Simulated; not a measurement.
# CsCdCl3, PBE: a self-consistent calculation at fixed positions

Program: an electronic-structure code (development build), plane waves with its own PAW datasets. The cell is a known structure type with other elements put in, at an estimated volume. It was generated, and needn't be a real material.

## Input

Lengths are in Å, energies in eV and positions fractional. Keys for the starting density, mixing and convergence are left out.

```yaml
crystal:
  lattice:
    - [5.106604, 0.0, 0.0]
    - [0.0, 5.106604, 0.0]
    - [0.0, 0.0, 5.106604]
  atoms:
    - { symbol: Cs, position: [0.0, 0.0, 0.0] }
    - { symbol: Cd, position: [0.5, 0.5, 0.5] }
    - { symbol: Cl, position: [0.0, 0.5, 0.5] }
    - { symbol: Cl, position: [0.5, 0.0, 0.5] }
    - { symbol: Cl, position: [0.5, 0.5, 0.0] }
kpoints:
  mp_grid: { grid: [4, 4, 4], shift: [0.5, 0.5, 0.5] }
magnetization:
  spin_polarized: false
scf:
  occupations: { method: cold, width: 0.0682 }
  lower_state_search: "off"
hamiltonian:
  pseudopotentials: { kind: paw }
  xc: pbe
basis:
  ecutwfc: 420
```

## Result

- Free energy: -17170.9158 eV per cell, -3434.1832 eV per atom (its zero depends on the PAW datasets)
- Energy extrapolated to zero smearing: -17170.9158 eV per cell
- Valence electrons: 50
- k-points at the start of the run: 4
- Spin: not polarised

Electrons near each atom are the smooth valence density's integral over a sphere (radii in Å: Cs 1.40, Cd 1.40, Cl 1.28). The spheres may overlap, only waves up to 11 Å⁻¹ are summed, and the values aren't ionic charges.

| Atom | Electrons |
|---|---|
| Cs 1 | 6.70 |
| Cd 2 | 18.71 |
| Cl 3 | 6.26 |
| Cl 4 | 6.26 |
| Cl 5 | 6.26 |

Long-wave Fourier components of the smooth valence density, as its integral over the cell times exp(-iG·r), in electrons:

| h k l | d, Å | Re | Im |
|---|---|---|---|
| 0 0 1 | 5.107 | -16.7 | 0.00 |
| 0 1 0 | 5.107 | -16.7 | 0.00 |
| 1 0 0 | 5.107 | -16.7 | 0.00 |
| 0 1 1 | 3.611 | 14.6 | 0.00 |
| 0 1 -1 | 3.611 | 14.6 | 0.00 |
| 1 0 1 | 3.611 | 14.6 | 0.00 |
| 1 0 -1 | 3.611 | 14.6 | 0.00 |
| 1 1 0 | 3.611 | 14.6 | 0.00 |
| 1 -1 0 | 3.611 | 14.6 | 0.00 |
| 1 1 1 | 2.948 | -0.05 | 0.00 |
| 1 1 -1 | 2.948 | -0.05 | 0.00 |
| 1 -1 1 | 2.948 | -0.05 | 0.00 |
| 1 -1 -1 | 2.948 | -0.05 | 0.00 |
| 0 0 2 | 2.553 | 22.0 | 0.00 |

This state isn't known to be the ground state.
